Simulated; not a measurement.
# Zn4Ca2Sb4, r2SCAN: a self-consistent calculation at fixed positions

Program: an electronic-structure code (development build), plane waves with its own PAW datasets. The cell is disordered. It was generated, and needn't be a real material.

## Input

Lengths are in Å, energies in eV and positions fractional. Keys for the starting density, mixing and convergence are left out.

```yaml
crystal:
  lattice:
    - [5.936335, -1.035606, 0.03889]
    - [1.11361, 6.580689, -0.734447]
    - [0.200707, 0.499152, 6.462926]
  atoms:
    - { symbol: Zn, position: [0.298505, 0.128192, 0.121073] }
    - { symbol: Zn, position: [0.752313, 0.711782, 0.140488] }
    - { symbol: Zn, position: [0.056895, 0.796192, 0.791295] }
    - { symbol: Zn, position: [0.480893, 0.403926, 0.389318] }
    - { symbol: Ca, position: [0.125044, 0.249117, 0.699207] }
    - { symbol: Ca, position: [0.429065, 0.86095, 0.47492] }
    - { symbol: Sb, position: [0.836184, 0.133519, 0.301738] }
    - { symbol: Sb, position: [0.693039, 0.524079, 0.752092] }
    - { symbol: Sb, position: [0.679533, 0.036677, 0.870865] }
    - { symbol: Sb, position: [0.176661, 0.536229, 0.103253] }
kpoints:
  mp_grid: { grid: [3, 3, 3], shift: [0.0, 0.5, 0.5] }
magnetization:
  spin_polarized: false
scf:
  occupations: { method: fermi_dirac, width: 0.0482 }
  lower_state_search: "off"
hamiltonian:
  pseudopotentials: { kind: paw }
  xc: r2scan
basis:
  ecutwfc: 500
```

## Result

- Free energy: -42943.0576 eV per cell, -4294.3058 eV per atom (its zero depends on the PAW datasets)
- Energy extrapolated to zero smearing: -42943.0377 eV per cell
- Valence electrons: 128
- k-points at the start of the run: 14
- Spin: not polarised

Electrons near each atom are the smooth valence density's integral over a sphere (radii in Å: Zn 1.40, Ca 1.40, Sb 1.40). The spheres may overlap, only waves up to 11 Å⁻¹ are summed, and the values aren't ionic charges.

| Atom | Electrons |
|---|---|
| Zn 1 | 11.10 |
| Zn 2 | 11.10 |
| Zn 3 | 11.13 |
| Zn 4 | 11.16 |
| Ca 5 | 8.43 |
| Ca 6 | 8.43 |
| Sb 7 | 13.02 |
| Sb 8 | 13.05 |
| Sb 9 | 13.06 |
| Sb 10 | 13.05 |

Long-wave Fourier components of the smooth valence density, as its integral over the cell times exp(-iG·r), in electrons:

| h k l | d, Å | Re | Im |
|---|---|---|---|
| 0 1 0 | 6.712 | 0.32 | -2.78 |
| 0 0 1 | 6.481 | 13.8 | -3.46 |
| 1 0 0 | 6.024 | -2.95 | 9.24 |
| 0 1 -1 | 4.729 | 11.2 | 6.99 |
| 0 1 1 | 4.598 | -6.98 | 8.24 |
| 1 -1 0 | 4.495 | 8.99 | 0.95 |
| 1 1 0 | 4.472 | -3.46 | 9.04 |
| 1 0 1 | 4.465 | 4.45 | 6.99 |
| 1 0 -1 | 4.362 | 18.3 | -7.03 |
| 1 -1 1 | 3.758 | 10.5 | -5.32 |
| 1 1 -1 | 3.683 | -25.7 | 12.4 |
| 1 1 1 | 3.678 | -12.8 | 16.7 |
| 1 -1 -1 | 3.632 | -13.9 | 1.67 |
| 0 2 0 | 3.356 | 5.92 | -14.9 |

This state isn't known to be the ground state.
